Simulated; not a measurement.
# SrGe2Au2, a composed functional: a self-consistent calculation at fixed positions

Program: an electronic-structure code (development build), plane waves with its own PAW datasets. The cell matches entry 7209408 of the Crystallography Open Database, at 0.978 times its volume per atom.

## Input

Lengths are in Å, energies in eV and positions fractional. Keys for the starting density, mixing and convergence are left out.

```yaml
crystal:
  lattice:
    - [0.0, 4.476097, 0.0]
    - [4.476097, 0.0, 0.0]
    - [2.238048, 2.238048, -5.136098]
  atoms:
    - { symbol: Sr, position: [0.0, 0.0, 0.0] }
    - { symbol: Ge, position: [0.381, 0.381, 0.238] }
    - { symbol: Ge, position: [0.619, 0.619, 0.762] }
    - { symbol: Au, position: [0.75, 0.25, 0.5] }
    - { symbol: Au, position: [0.25, 0.75, 0.5] }
kpoints:
  mp_grid: { grid: [5, 5, 4], shift: [0.5, 0.5, 0.0] }
magnetization:
  spin_polarized: false
scf:
  occupations: { method: fermi_dirac }
  lower_state_search: "off"
hamiltonian:
  pseudopotentials: { kind: paw }
  xc: { exchange: r2scan, correlation: pbesol }
basis:
  ecutwfc: 500
```

## Result

- Free energy: -38535.7470 eV per cell, -7707.1494 eV per atom (its zero depends on the PAW datasets)
- Energy extrapolated to zero smearing: -38535.7279 eV per cell
- Valence electrons: 76
- k-points at the start of the run: 33
- Spin: not polarised

Electrons near each atom are the smooth valence density's integral over a sphere (radii in Å: Sr 1.40, Ge 1.40, Au 1.40). The spheres may overlap, only waves up to 11 Å⁻¹ are summed, and the values aren't ionic charges.

| Atom | Electrons |
|---|---|
| Sr 1 | 7.98 |
| Ge 2 | 13.18 |
| Ge 3 | 13.18 |
| Au 4 | 18.04 |
| Au 5 | 18.04 |

Long-wave Fourier components of the smooth valence density, as its integral over the cell times exp(-iG·r), in electrons:

| h k l | d, Å | Re | Im |
|---|---|---|---|
| 0 0 1 | 5.136 | -22.8 | 0.00 |
| 0 1 1 | 4.103 | -10.3 | 0.00 |
| 0 1 0 | 4.103 | -10.3 | 0.00 |
| 1 0 0 | 4.103 | -10.3 | 0.00 |
| 1 0 1 | 4.103 | -10.3 | 0.00 |
| 1 1 1 | 3.165 | 0.20 | 0.00 |
| 1 -1 0 | 3.165 | 0.21 | 0.00 |
| 0 1 2 | 2.720 | 15.4 | 0.00 |
| 1 0 2 | 2.720 | 15.4 | 0.00 |
| 1 0 -1 | 2.720 | 15.4 | 0.00 |
| 0 1 -1 | 2.720 | 15.4 | 0.00 |
| 1 1 0 | 2.695 | 26.6 | 0.00 |
| 1 1 2 | 2.695 | 26.6 | 0.00 |
| 1 -1 1 | 2.695 | 26.6 | 0.00 |

This state isn't known to be the ground state.
